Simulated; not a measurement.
# NiSnF6, r2SCAN: a self-consistent calculation at fixed positions

Program: an electronic-structure code (development build), plane waves with its own PAW datasets. The cell is strained, with displaced atoms. It was generated, and needn't be a real material.

## Input

Lengths are in Å, energies in eV and positions fractional. Keys for the starting density, mixing and convergence are left out.

```yaml
crystal:
  lattice:
    - [2.58484, 4.363454, 0.041329]
    - [-2.641102, 4.395937, 0.040787]
    - [-2.621865, 1.518353, 4.599159]
  atoms:
    - { symbol: Ni, position: [0.505959, 0.007268, 0.509109] }
    - { symbol: Sn, position: [0.030497, 0.946523, 0.019928] }
    - { symbol: F, position: [0.422693, 0.568343, 0.248955] }
    - { symbol: F, position: [0.020503, 0.166251, 0.25497] }
    - { symbol: F, position: [0.827218, 0.767422, 0.276521] }
    - { symbol: F, position: [0.603253, 0.432687, 0.764512] }
    - { symbol: F, position: [0.960392, 0.867644, 0.774052] }
    - { symbol: F, position: [0.197868, 0.232209, 0.768853] }
kpoints:
  mp_grid: { grid: [4, 5, 4], shift: [0.5, 0.0, 0.0] }
magnetization:
  spin_polarized: false
scf:
  occupations: { method: fermi_dirac }
  lower_state_search: "off"
hamiltonian:
  pseudopotentials: { kind: paw }
  xc: r2scan
basis:
  ecutwfc: 500
```

## Result

- Free energy: -16739.1266 eV per cell, -2092.3908 eV per atom (its zero depends on the PAW datasets)
- Energy extrapolated to zero smearing: -16738.9889 eV per cell
- Valence electrons: 74
- k-points at the start of the run: 40
- Spin: not polarised

Electrons near each atom are the smooth valence density's integral over a sphere (radii in Å: Ni 1.38, Sn 1.40, F 0.96). The spheres may overlap, only waves up to 11 Å⁻¹ are summed, and the values aren't ionic charges.

| Atom | Electrons |
|---|---|
| Ni 1 | 16.50 |
| Sn 2 | 13.93 |
| F 3 | 6.81 |
| F 4 | 6.69 |
| F 5 | 6.77 |
| F 6 | 6.69 |
| F 7 | 6.94 |
| F 8 | 6.71 |

Long-wave Fourier components of the smooth valence density, as the integral over the cell of the density times exp(-iG·r), in electrons:

| h k l | d, Å | Re | Im |
|---|---|---|---|
| 0 0 1 | 4.585 | -4.00 | -0.45 |
| 0 1 1 | 4.300 | 2.28 | 3.50 |
| 1 0 0 | 4.257 | 1.44 | -0.12 |
| 1 1 0 | 4.150 | 1.68 | 2.14 |
| 0 1 0 | 3.757 | 20.7 | 1.64 |
| 1 0 -1 | 3.727 | 21.4 | -0.77 |
| 1 1 1 | 3.725 | 21.4 | -2.04 |
| 0 1 2 | 2.748 | 21.5 | 0.21 |
| 1 0 1 | 2.737 | 21.8 | -4.80 |
| 1 1 -1 | 2.680 | 23.4 | 1.77 |
| 1 -1 -1 | 2.613 | 7.44 | -3.16 |
| 1 2 1 | 2.562 | 4.62 | 3.77 |
| 2 1 0 | 2.535 | 6.54 | 0.69 |
| 1 1 2 | 2.349 | -11.6 | 1.44 |

This state isn't known to be the ground state. Spin polarisation was switched off, and a magnetic state may lie much lower.
